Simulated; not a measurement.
# Cu5Y, r2SCANh: a self-consistent calculation at fixed positions

Program: an electronic-structure code (development build), plane waves with its own PAW datasets. The cell is strained, with displaced atoms. It was generated, and needn't be a real material.

## Input

Lengths are in Å, energies in eV and positions fractional. Keys for the starting density, mixing and convergence are left out.

```yaml
crystal:
  lattice:
    - [2.465575, 4.243813, 0.001549]
    - [-2.507876, 4.268236, -0.001705]
    - [0.002688, -7.5e-05, 4.28135]
  atoms:
    - { symbol: Cu, position: [0.325141, 0.332557, 0.978246] }
    - { symbol: Cu, position: [0.661182, 0.652051, 0.0147] }
    - { symbol: Cu, position: [0.475467, 0.519679, 0.493356] }
    - { symbol: Cu, position: [0.535489, 0.98062, 0.506169] }
    - { symbol: Cu, position: [0.017989, 0.449241, 0.499035] }
    - { symbol: "Y", position: [0.999523, 0.013511, 0.975133] }
kpoints:
  mp_grid: { grid: [3, 3, 3], shift: [0, 0, 0] }
magnetization:
  spin_polarized: false
scf:
  occupations: { method: fermi_dirac }
hamiltonian:
  pseudopotentials: { kind: paw }
  xc: r2scanh
basis:
  ecutwfc: 500
```

## Result

The hybrid ran on the mesh above. Its free energy and density were then corrected to a 4×4×4 mesh, by adding the change that an r2SCAN run showed between the two meshes.

- Free energy: -37011.9203 eV per cell, -6168.6534 eV per atom (its zero depends on the PAW datasets)
- Valence electrons: 106
- k-points at the start of the run: 14
- Spin: not polarised

Electrons near each atom are the smooth valence density's integral over a sphere (radii in Å: Cu 1.40, Y 1.40). The spheres may overlap, only waves up to 11 Å⁻¹ are summed, and the values aren't ionic charges.

| Atom | Electrons |
|---|---|
| Cu 1 | 18.78 |
| Cu 2 | 18.75 |
| Cu 3 | 18.77 |
| Cu 4 | 18.72 |
| Cu 5 | 18.78 |
| Y 6 | 8.78 |

Long-wave Fourier components of the smooth valence density, as its integral over the cell times exp(-iG·r), in electrons:

| h k l | d, Å | Re | Im |
|---|---|---|---|
| 0 1 0 | 4.313 | -26.3 | -2.64 |
| 0 0 1 | 4.281 | -9.57 | 1.72 |
| 1 0 0 | 4.276 | -25.1 | -1.43 |
| 1 1 0 | 4.256 | -24.4 | -3.23 |
| 0 1 -1 | 3.040 | 0.55 | -1.98 |
| 0 1 1 | 3.037 | 6.36 | 1.76 |
| 1 0 1 | 3.027 | 7.74 | 0.70 |
| 1 0 -1 | 3.024 | 2.34 | -0.45 |
| 1 1 -1 | 3.018 | 8.73 | 0.21 |
| 1 1 1 | 3.018 | 2.89 | -1.52 |
| 1 -1 0 | 2.487 | 18.7 | 13.9 |
| 1 2 0 | 2.475 | 15.1 | 10.6 |
| 2 1 0 | 2.454 | 16.4 | -4.59 |
| 0 2 0 | 2.156 | 26.1 | 5.59 |

This state isn't known to be the ground state.
